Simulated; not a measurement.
# Ge4Hf4Dy4, PBE: a self-consistent calculation at fixed positions

Program: an electronic-structure code (development build), plane waves with its own PAW datasets. The cell is a known structure type with other elements put in, then strained and with its atoms displaced. It was generated, and needn't be a real material.

## Input

Lengths are in Å, energies in eV and positions fractional. Keys for the starting density, mixing and convergence are left out.

```yaml
crystal:
  lattice:
    - [7.389685, -0.048877, 0.004564]
    - [-0.028436, 4.293299, -0.007245]
    - [0.005248, -0.014321, 8.584151]
  atoms:
    - { symbol: Ge, position: [0.273024, 0.234665, 0.369543] }
    - { symbol: Ge, position: [0.219757, 0.767598, 0.868731] }
    - { symbol: Ge, position: [0.790798, 0.269489, 0.130077] }
    - { symbol: Ge, position: [0.724054, 0.72931, 0.617424] }
    - { symbol: Hf, position: [0.100922, 0.241169, 0.086218] }
    - { symbol: Hf, position: [0.391526, 0.714462, 0.584946] }
    - { symbol: Hf, position: [0.61071, 0.270651, 0.425962] }
    - { symbol: Hf, position: [0.887125, 0.774765, 0.918286] }
    - { symbol: Dy, position: [0.032095, 0.258877, 0.678682] }
    - { symbol: Dy, position: [0.481169, 0.755355, 0.176905] }
    - { symbol: Dy, position: [0.519581, 0.276309, 0.802496] }
    - { symbol: Dy, position: [0.967025, 0.73994, 0.321526] }
kpoints:
  mp_grid: { grid: [3, 4, 2], shift: [0.5, 0.5, 0.0] }
magnetization:
  spin_polarized: false
scf:
  occupations: { method: fermi_dirac }
  lower_state_search: "off"
hamiltonian:
  pseudopotentials: { kind: paw }
  xc: pbe
basis:
  ecutwfc: 420
```

## Result

- Free energy: -122476.5373 eV per cell, -10206.3781 eV per atom (its zero depends on the PAW datasets)
- Energy extrapolated to zero smearing: -122474.9791 eV per cell
- Valence electrons: 240
- k-points at the start of the run: 12
- Spin: not polarised

Electrons near each atom are the smooth valence density's integral over a sphere (radii in Å: Ge 1.40, Hf 1.40, Dy 1.40). The spheres may overlap, only waves up to 11 Å⁻¹ are summed, and the values aren't ionic charges.

| Atom | Electrons |
|---|---|
| Ge 1 | 13.18 |
| Ge 2 | 13.22 |
| Ge 3 | 13.35 |
| Ge 4 | 13.28 |
| Hf 5 | 24.18 |
| Hf 6 | 24.19 |
| Hf 7 | 24.12 |
| Hf 8 | 24.07 |
| Dy 9 | 17.95 |
| Dy 10 | 17.91 |
| Dy 11 | 18.00 |
| Dy 12 | 17.98 |

Long-wave Fourier components of the smooth valence density, as its integral over the cell times exp(-iG·r), in electrons:

| h k l | d, Å | Re | Im |
|---|---|---|---|
| 0 0 1 | 8.584 | -3.34 | 1.11 |
| 1 0 0 | 7.389 | 1.77 | 1.62 |
| 1 0 1 | 5.604 | 43.3 | -3.93 |
| 1 0 -1 | 5.597 | 38.1 | 3.25 |
| 0 1 0 | 4.293 | -7.40 | -0.42 |
| 0 0 2 | 4.292 | 0.73 | -4.96 |
| 0 1 -1 | 3.845 | 26.9 | 4.85 |
| 0 1 1 | 3.834 | -6.41 | -0.50 |
| 1 -1 0 | 3.733 | 11.2 | -0.73 |
| 1 0 2 | 3.713 | -5.85 | 6.44 |
| 1 0 -2 | 3.709 | 7.36 | 2.09 |
| 2 0 0 | 3.695 | 31.1 | 1.51 |
| 1 1 0 | 3.691 | 6.31 | -4.95 |
| 1 -1 1 | 3.428 | 7.51 | 6.86 |

This state isn't known to be the ground state.
